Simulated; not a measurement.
# K4Ge6Lu6, LDA: a self-consistent calculation at fixed positions

Program: an electronic-structure code (development build), plane waves with its own PAW datasets. The cell is a known structure type with other elements put in, at an estimated volume. It was generated, and needn't be a real material.

## Input

Lengths are in Å, energies in eV and positions fractional. Keys for the starting density, mixing and convergence are left out.

```yaml
crystal:
  lattice:
    - [4.341322, 0.0, 0.0]
    - [2.170661, -5.743287, 0.0]
    - [0.0, 0.0, -15.408897]
  atoms:
    - { symbol: K, position: [0.711, 0.578, 0.92] }
    - { symbol: K, position: [0.289, 0.422, 0.42] }
    - { symbol: K, position: [0.289, 0.422, 0.08] }
    - { symbol: K, position: [0.711, 0.578, 0.58] }
    - { symbol: Ge, position: [0.127, 0.746, 0.956] }
    - { symbol: Ge, position: [0.873, 0.254, 0.456] }
    - { symbol: Ge, position: [0.873, 0.254, 0.044] }
    - { symbol: Ge, position: [0.127, 0.746, 0.544] }
    - { symbol: Lu, position: [0.428, 0.144, 0.895] }
    - { symbol: Lu, position: [0.572, 0.856, 0.395] }
    - { symbol: Lu, position: [0.572, 0.856, 0.105] }
    - { symbol: Lu, position: [0.428, 0.144, 0.605] }
    - { symbol: Lu, position: [0.138, 0.724, 0.75] }
    - { symbol: Lu, position: [0.862, 0.276, 0.25] }
    - { symbol: Ge, position: [0.836, 0.328, 0.75] }
    - { symbol: Ge, position: [0.164, 0.672, 0.25] }
kpoints:
  mp_grid: { grid: [5, 3, 2], shift: [0.0, 0.0, 0.0] }
magnetization:
  spin_polarized: false
scf:
  occupations: { method: fermi_dirac }
  lower_state_search: "off"
hamiltonian:
  pseudopotentials: { kind: paw }
  xc: lda
basis:
  ecutwfc: 420
```

## Result

- Free energy: -118227.8947 eV per cell, -7389.2434 eV per atom (its zero depends on the PAW datasets)
- Energy extrapolated to zero smearing: -118227.6699 eV per cell
- Valence electrons: 270
- k-points at the start of the run: 16
- Spin: not polarised

Electrons near each atom are the smooth valence density's integral over a sphere (radii in Å: K 1.40, Ge 1.40, Lu 1.40). The spheres may overlap, only waves up to 11 Å⁻¹ are summed, and the values aren't ionic charges.

| Atom | Electrons |
|---|---|
| K 1 | 8.38 |
| K 2 | 8.38 |
| K 3 | 8.38 |
| K 4 | 8.38 |
| Ge 5 | 13.08 |
| Ge 6 | 13.08 |
| Ge 7 | 13.08 |
| Ge 8 | 13.08 |
| Lu 9 | 22.75 |
| Lu 10 | 22.75 |
| Lu 11 | 22.75 |
| Lu 12 | 22.75 |
| Lu 13 | 22.70 |
| Lu 14 | 22.70 |
| Ge 15 | 12.82 |
| Ge 16 | 12.82 |

Long-wave Fourier components of the smooth valence density, as its integral over the cell times exp(-iG·r), in electrons:

| h k l | d, Å | Re | Im |
|---|---|---|---|
| 0 0 2 | 7.704 | 12.4 | 0.00 |
| 0 1 0 | 5.743 | 7.96 | 0.00 |
| 0 1 1 | 5.382 | 0.82 | 0.00 |
| 0 1 -1 | 5.382 | -0.82 | 0.00 |
| 0 1 2 | 4.605 | 16.8 | 0.00 |
| 0 1 -2 | 4.605 | 16.8 | 0.00 |
| 1 0 0 | 4.061 | -8.59 | 0.00 |
| 1 1 0 | 4.061 | -8.58 | 0.00 |
| 1 0 1 | 3.927 | 28.8 | 0.00 |
| 1 0 -1 | 3.927 | -28.8 | 0.00 |
| 1 1 1 | 3.927 | -28.8 | 0.00 |
| 1 1 -1 | 3.927 | 28.8 | 0.00 |
| 0 0 4 | 3.852 | 2.25 | 0.00 |
| 0 1 3 | 3.829 | 30.6 | 0.00 |

This state isn't known to be the ground state.
